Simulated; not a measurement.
# Zn4Ca2Sb4, revPBE: a self-consistent calculation at fixed positions

Program: an electronic-structure code (development build), plane waves with its own PAW datasets. The cell is strained, with displaced atoms. It was generated, and needn't be a real material.

## Input

Lengths are in Å, energies in eV and positions fractional. Keys for the starting density, mixing and convergence are left out.

```yaml
crystal:
  lattice:
    - [6.597925, 3.787675, 0.169414]
    - [-2.11591, 3.643225, 0.023894]
    - [0.122289, 0.116974, 7.420187]
  atoms:
    - { symbol: Zn, position: [0.157759, 0.543108, 0.629154] }
    - { symbol: Zn, position: [0.651819, 0.997395, 0.636743] }
    - { symbol: Zn, position: [0.326043, 0.02513, 0.356506] }
    - { symbol: Zn, position: [0.829594, 0.489149, 0.372805] }
    - { symbol: Ca, position: [0.980999, 0.983686, 0.005461] }
    - { symbol: Ca, position: [0.506045, 0.493427, 0.023303] }
    - { symbol: Sb, position: [0.187001, 0.566237, 0.242348] }
    - { symbol: Sb, position: [0.665946, 0.937806, 0.255947] }
    - { symbol: Sb, position: [0.341378, 0.971073, 0.771984] }
    - { symbol: Sb, position: [0.830611, 0.47187, 0.75202] }
kpoints:
  mp_grid: { grid: [3, 4, 3], shift: [0.5, 0.0, 0.5] }
magnetization:
  spin_polarized: false
scf:
  occupations: { method: fermi_dirac }
  lower_state_search: "off"
hamiltonian:
  pseudopotentials: { kind: paw }
  xc: revpbe
basis:
  ecutwfc: 420
```

## Result

- Free energy: -42896.8004 eV per cell, -4289.6800 eV per atom (its zero depends on the PAW datasets)
- Energy extrapolated to zero smearing: -42896.7894 eV per cell
- Valence electrons: 128
- k-points at the start of the run: 19
- Spin: not polarised

Electrons near each atom are the smooth valence density's integral over a sphere (radii in Å: Zn 1.40, Ca 1.40, Sb 1.40). The spheres may overlap, only waves up to 11 Å⁻¹ are summed, and the values aren't ionic charges.

| Atom | Electrons |
|---|---|
| Zn 1 | 11.20 |
| Zn 2 | 11.29 |
| Zn 3 | 11.35 |
| Zn 4 | 11.25 |
| Ca 5 | 8.51 |
| Ca 6 | 8.58 |
| Sb 7 | 13.36 |
| Sb 8 | 13.38 |
| Sb 9 | 13.32 |
| Sb 10 | 13.34 |

Long-wave Fourier components of the smooth valence density, as its integral over the cell times exp(-iG·r), in electrons:

| h k l | d, Å | Re | Im |
|---|---|---|---|
| 1 0 0 | 7.602 | -2.62 | 0.69 |
| 0 0 1 | 7.414 | -9.99 | -1.85 |
| 1 0 1 | 5.430 | -2.88 | 0.26 |
| 1 0 -1 | 5.194 | 1.08 | -2.62 |
| 0 1 0 | 4.213 | 0.31 | 9.92 |
| 2 0 0 | 3.801 | -27.0 | 1.10 |
| 0 0 2 | 3.707 | -32.8 | 0.38 |
| 1 -1 0 | 3.693 | -29.8 | -1.38 |
| 0 1 1 | 3.681 | 5.95 | 0.75 |
| 1 1 0 | 3.676 | -20.2 | -0.84 |
| 0 1 -1 | 3.645 | -3.22 | -0.27 |
| 2 0 1 | 3.445 | 12.9 | 7.92 |
| 1 0 2 | 3.392 | 3.35 | 1.63 |
| 1 1 1 | 3.336 | 33.5 | 0.27 |

This state isn't known to be the ground state.
